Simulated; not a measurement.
# Sr2InTaO6, PBE: a self-consistent calculation at fixed positions

Program: an electronic-structure code (development build), plane waves with its own PAW datasets. The cell matches entry 1544362 of the Crystallography Open Database, at 0.985 times its volume per atom.

## Input

Lengths are in Å, energies in eV and positions fractional. Keys for the starting density, mixing and convergence are left out.

```yaml
crystal:
  lattice:
    - [0.0, 4.085276, 4.085276]
    - [4.085276, 0.0, 4.085276]
    - [4.085276, 4.085276, 0.0]
  atoms:
    - { symbol: Sr, position: [0.25, 0.25, 0.25] }
    - { symbol: Sr, position: [0.75, 0.75, 0.75] }
    - { symbol: In, position: [0.0, 0.0, 0.0] }
    - { symbol: Ta, position: [0.5, 0.5, 0.5] }
    - { symbol: O, position: [0.7451, 0.2549, 0.2549] }
    - { symbol: O, position: [0.2549, 0.7451, 0.2549] }
    - { symbol: O, position: [0.2549, 0.7451, 0.7451] }
    - { symbol: O, position: [0.7451, 0.2549, 0.7451] }
    - { symbol: O, position: [0.2549, 0.2549, 0.7451] }
    - { symbol: O, position: [0.7451, 0.7451, 0.2549] }
kpoints:
  mp_grid: { grid: [4, 4, 4], shift: [0.0, 0.0, 0.0] }
magnetization:
  spin_polarized: false
scf:
  occupations: { method: cold, width: 0.1374 }
  lower_state_search: "off"
hamiltonian:
  pseudopotentials: { kind: paw }
  xc: pbe
basis:
  ecutwfc: 420
```

## Result

- Free energy: -26034.4672 eV per cell, -2603.4467 eV per atom (its zero depends on the PAW datasets)
- Energy extrapolated to zero smearing: -26034.4672 eV per cell
- Valence electrons: 82
- k-points at the start of the run: 8
- Spin: not polarised

Electrons near each atom are the smooth valence density's integral over a sphere (radii in Å: Sr 1.40, In 1.40, Ta 1.40, O 0.95). The spheres may overlap, only waves up to 11 Å⁻¹ are summed, and the values aren't ionic charges.

| Atom | Electrons |
|---|---|
| Sr 1 | 7.97 |
| Sr 2 | 7.97 |
| In 3 | 12.02 |
| Ta 4 | 11.83 |
| O 5 | 5.74 |
| O 6 | 5.74 |
| O 7 | 5.74 |
| O 8 | 5.74 |
| O 9 | 5.74 |
| O 10 | 5.74 |

Long-wave Fourier components of the smooth valence density, as the integral over the cell of the density times exp(-iG·r), in electrons:

| h k l | d, Å | Re | Im |
|---|---|---|---|
| 0 0 1 | 4.717 | -0.35 | 0.00 |
| 0 1 0 | 4.717 | -0.35 | 0.00 |
| 1 0 0 | 4.717 | -0.35 | 0.00 |
| 1 1 1 | 4.717 | -0.35 | 0.00 |
| 0 1 1 | 4.085 | 15.9 | 0.00 |
| 1 0 1 | 4.085 | 15.9 | 0.00 |
| 1 1 0 | 4.085 | 15.9 | 0.00 |
| 0 1 -1 | 2.889 | 13.4 | 0.00 |
| 1 0 -1 | 2.889 | 13.4 | 0.00 |
| 1 1 2 | 2.889 | 13.4 | 0.00 |
| 1 2 1 | 2.889 | 13.4 | 0.00 |
| 1 -1 0 | 2.889 | 13.4 | 0.00 |
| 2 1 1 | 2.889 | 13.4 | 0.00 |
| 0 1 2 | 2.463 | 1.55 | 0.00 |

This state isn't known to be the ground state.
